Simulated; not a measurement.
# O6Cr2, a composed functional: a self-consistent calculation at fixed positions

Program: an electronic-structure code (development build), plane waves with its own PAW datasets. The cell is strained, with displaced atoms. It was generated, and needn't be a real material.

## Input

Lengths are in Å, energies in eV and positions fractional. Keys for the starting density, mixing and convergence are left out.

```yaml
crystal:
  lattice:
    - [2.46076983, 4.2643318, -0.03538831]
    - [2.38750735, -4.22332981, -0.0018142]
    - [0.04461349, 0.02253314, -5.7398372]
  atoms:
    - { symbol: O, position: [0.10835812, 0.42673735, 0.7665808] }
    - { symbol: O, position: [0.44403652, 0.14992453, 0.27496227] }
    - { symbol: Cr, position: [0.90698411, 0.10381899, 0.72907148] }
    - { symbol: Cr, position: [0.08659661, 0.87576076, 0.25059442] }
    - { symbol: O, position: [0.89163022, 0.88570359, 0.9893629] }
    - { symbol: O, position: [0.89392559, 0.87451761, 0.48978767] }
    - { symbol: O, position: [0.64480411, 0.19799468, 0.7512951] }
    - { symbol: O, position: [0.18517818, 0.65672034, 0.26786248] }
kpoints:
  mp_grid: { grid: [3, 3, 2], shift: [0, 0, 0] }
magnetization:
  spin_polarized: false
scf:
  occupations: { method: fermi_dirac }
hamiltonian:
  pseudopotentials: { kind: paw }
  xc:
    exchange: pbe
    correlation: pbe
    exx: [{ coeff: 0.294, omega: 1.148 }, { coeff: 0.103 }]
basis:
  ecutwfc: 420
```

## Result

The hybrid ran on the mesh above. Its free energy and density were then corrected to a 4×4×3 mesh, by adding the change that a PBE run showed between the two meshes.

- Free energy: -10147.1050 eV per cell, -1268.3881 eV per atom (its zero depends on the PAW datasets)
- Valence electrons: 64
- k-points at the start of the run: 10
- Spin: not polarised

Electrons near each atom are the smooth valence density's integral over a sphere (radii in Å: O 0.95, Cr 1.40). The spheres may overlap, only waves up to 11 Å⁻¹ are summed, and the values aren't ionic charges.

| Atom | Electrons |
|---|---|
| O 1 | 6.14 |
| O 2 | 5.69 |
| Cr 3 | 17.51 |
| Cr 4 | 17.86 |
| O 5 | 5.72 |
| O 6 | 5.87 |
| O 7 | 5.71 |
| O 8 | 6.17 |

Long-wave Fourier components of the smooth valence density, as its integral over the cell times exp(-iG·r), in electrons:

| h k l | d, Å | Re | Im |
|---|---|---|---|
| 0 0 1 | 5.739 | -2.44 | -0.04 |
| 1 -1 0 | 4.243 | 3.10 | -2.27 |
| 1 0 0 | 4.240 | 24.4 | 1.26 |
| 0 1 0 | 4.179 | 21.2 | 1.07 |
| 1 0 1 | 3.439 | -17.6 | 2.91 |
| 1 -1 1 | 3.425 | -25.1 | 0.56 |
| 1 -1 -1 | 3.400 | 25.2 | 0.08 |
| 0 1 1 | 3.393 | 18.1 | -1.71 |
| 1 0 -1 | 3.383 | 16.9 | -3.18 |
| 0 1 -1 | 3.363 | -20.8 | 2.47 |
| 0 0 2 | 2.870 | -25.6 | 2.18 |
| 2 -1 0 | 2.462 | 4.88 | 13.3 |
| 1 -2 0 | 2.425 | 3.17 | -12.5 |
| 1 1 0 | 2.424 | 13.9 | 17.8 |

This state isn't known to be the ground state.
